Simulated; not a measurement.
# K6B2P4, r2SCAN: a self-consistent calculation at fixed positions

Program: an electronic-structure code (development build), plane waves with its own PAW datasets. The cell is a slab in vacuum. It was generated, and needn't be a real material.

## Input

Lengths are in Å, energies in eV and positions fractional. Keys for the starting density, mixing and convergence are left out.

```yaml
crystal:
  lattice:
    - [9.033107, 0.0, 0.0]
    - [1.595365, 6.120767, 0.0]
    - [0.0, 0.0, 15.478891]
  atoms:
    - { symbol: K, position: [0.655139, 0.132499, 0.309575] }
    - { symbol: K, position: [0.040055, 0.751077, 0.143462] }
    - { symbol: K, position: [0.515523, 0.83669, 0.090474] }
    - { symbol: K, position: [0.146862, 0.239956, 0.253527] }
    - { symbol: B, position: [0.900489, 0.713867, 0.316097] }
    - { symbol: B, position: [0.300471, 0.245635, 0.09506] }
    - { symbol: K, position: [0.802856, 0.355578, 0.052446] }
    - { symbol: K, position: [0.398857, 0.678507, 0.348678] }
    - { symbol: P, position: [0.762177, 0.574215, 0.267473] }
    - { symbol: P, position: [0.001545, 0.844552, 0.369316] }
    - { symbol: P, position: [0.42332, 0.408474, 0.143122] }
    - { symbol: P, position: [0.149757, 0.187896, 0.046251] }
kpoints:
  mp_grid: { grid: [2, 3, 1], shift: [0.5, 0.5, 0.0] }
magnetization:
  spin_polarized: false
scf:
  occupations: { method: fermi_dirac }
  lower_state_search: "off"
hamiltonian:
  pseudopotentials: { kind: paw }
  xc: r2scan
basis:
  ecutwfc: 500
```

## Result

- Free energy: -12606.8998 eV per cell, -1050.5750 eV per atom (its zero depends on the PAW datasets)
- Energy extrapolated to zero smearing: -12606.8976 eV per cell
- Valence electrons: 80
- k-points at the start of the run: 3
- Spin: not polarised

Electrons near each atom are the smooth valence density's integral over a sphere (radii in Å: K 1.40, B 1.15, P 1.39). The spheres may overlap, only waves up to 11 Å⁻¹ are summed, and the values aren't ionic charges.

| Atom | Electrons |
|---|---|
| K 1 | 7.84 |
| K 2 | 7.82 |
| K 3 | 7.84 |
| K 4 | 7.84 |
| B 5 | 3.24 |
| B 6 | 3.14 |
| K 7 | 7.82 |
| K 8 | 7.80 |
| P 9 | 4.56 |
| P 10 | 4.87 |
| P 11 | 4.57 |
| P 12 | 4.81 |

Long-wave Fourier components of the smooth valence density, as the integral over the cell of the density times exp(-iG·r), in electrons:

| h k l | d, Å | Re | Im |
|---|---|---|---|
| 0 0 1 | 15.479 | 17.6 | -56.3 |
| 1 0 0 | 8.741 | 1.59 | -0.59 |
| 0 0 2 | 7.739 | -11.7 | -8.65 |
| 1 0 1 | 7.611 | 0.09 | -2.38 |
| 1 0 -1 | 7.611 | 1.54 | -0.58 |
| 0 1 0 | 6.121 | -2.41 | 0.81 |
| 1 0 2 | 5.795 | -5.81 | -0.58 |
| 1 0 -2 | 5.795 | 2.84 | 1.79 |
| 1 1 0 | 5.740 | 0.09 | -3.75 |
| 0 1 1 | 5.692 | 0.04 | -6.19 |
| 0 1 -1 | 5.692 | -5.07 | -9.59 |
| 1 1 1 | 5.382 | -4.13 | -8.99 |
| 1 1 -1 | 5.382 | -8.10 | -10.3 |
| 0 0 3 | 5.160 | 14.7 | -12.4 |

This state isn't known to be the ground state.
